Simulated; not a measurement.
# Cr4Sb2As4, r2SCAN: a self-consistent calculation at fixed positions

Program: an electronic-structure code (development build), plane waves with its own PAW datasets. The cell is a known structure type with other elements put in, then strained and with its atoms displaced. It was generated, and needn't be a real material.

## Input

Lengths are in Å, energies in eV and positions fractional. Keys for the starting density, mixing and convergence are left out.

```yaml
crystal:
  lattice:
    - [3.37629, 0.017652, -0.016268]
    - [1.659435, -5.948176, -0.028699]
    - [0.039894, -0.031008, -8.66303]
  atoms:
    - { symbol: Cr, position: [0.117968, 0.722399, 0.924744] }
    - { symbol: Cr, position: [0.806156, 0.27567, 0.450996] }
    - { symbol: Cr, position: [0.79573, 0.282465, 0.083998] }
    - { symbol: Cr, position: [0.18037, 0.756323, 0.585631] }
    - { symbol: Sb, position: [0.440817, 0.187869, 0.753183] }
    - { symbol: Sb, position: [0.54104, 0.858771, 0.252278] }
    - { symbol: As, position: [0.759967, 0.455957, 0.759916] }
    - { symbol: As, position: [0.276136, 0.502518, 0.2535] }
    - { symbol: As, position: [0.423476, 0.994452, 0.017413] }
    - { symbol: As, position: [0.539002, 0.981636, 0.486736] }
kpoints:
  mp_grid: { grid: [6, 3, 2], shift: [0.0, 0.5, 0.5] }
magnetization:
  spin_polarized: false
scf:
  occupations: { method: fermi_dirac }
  lower_state_search: "off"
hamiltonian:
  pseudopotentials: { kind: paw }
  xc: r2scan
basis:
  ecutwfc: 500
```

## Result

- Free energy: -45971.7062 eV per cell, -4597.1706 eV per atom (its zero depends on the PAW datasets)
- Energy extrapolated to zero smearing: -45971.4302 eV per cell
- Valence electrons: 146
- k-points at the start of the run: 18
- Spin: not polarised

Electrons near each atom are the smooth valence density's integral over a sphere (radii in Å: Cr 1.40, Sb 1.40, As 1.40). The spheres may overlap, only waves up to 11 Å⁻¹ are summed, and the values aren't ionic charges.

| Atom | Electrons |
|---|---|
| Cr 1 | 13.17 |
| Cr 2 | 13.29 |
| Cr 3 | 13.28 |
| Cr 4 | 13.33 |
| Sb 5 | 13.56 |
| Sb 6 | 13.72 |
| As 7 | 14.63 |
| As 8 | 14.25 |
| As 9 | 14.89 |
| As 10 | 15.11 |

Long-wave Fourier components of the smooth valence density, as its integral over the cell times exp(-iG·r), in electrons:

| h k l | d, Å | Re | Im |
|---|---|---|---|
| 0 0 1 | 8.663 | -0.16 | -0.63 |
| 0 1 0 | 5.957 | 7.19 | -3.10 |
| 0 1 1 | 4.925 | 0.26 | -4.01 |
| 0 1 -1 | 4.892 | -6.17 | 3.52 |
| 0 0 2 | 4.331 | 4.00 | -1.92 |
| 0 1 2 | 3.515 | 28.3 | 0.48 |
| 0 1 -2 | 3.491 | 31.6 | 6.47 |
| 1 0 0 | 3.257 | -21.1 | -0.08 |
| 1 1 0 | 3.240 | 2.10 | 0.08 |
| 1 0 1 | 3.056 | 2.64 | 1.97 |
| 1 1 1 | 3.045 | -3.69 | 0.83 |
| 1 0 -1 | 3.041 | 3.19 | -12.8 |
| 1 1 -1 | 3.023 | -0.88 | -5.72 |
| 0 2 0 | 2.978 | -5.24 | 14.7 |

This state isn't known to be the ground state.
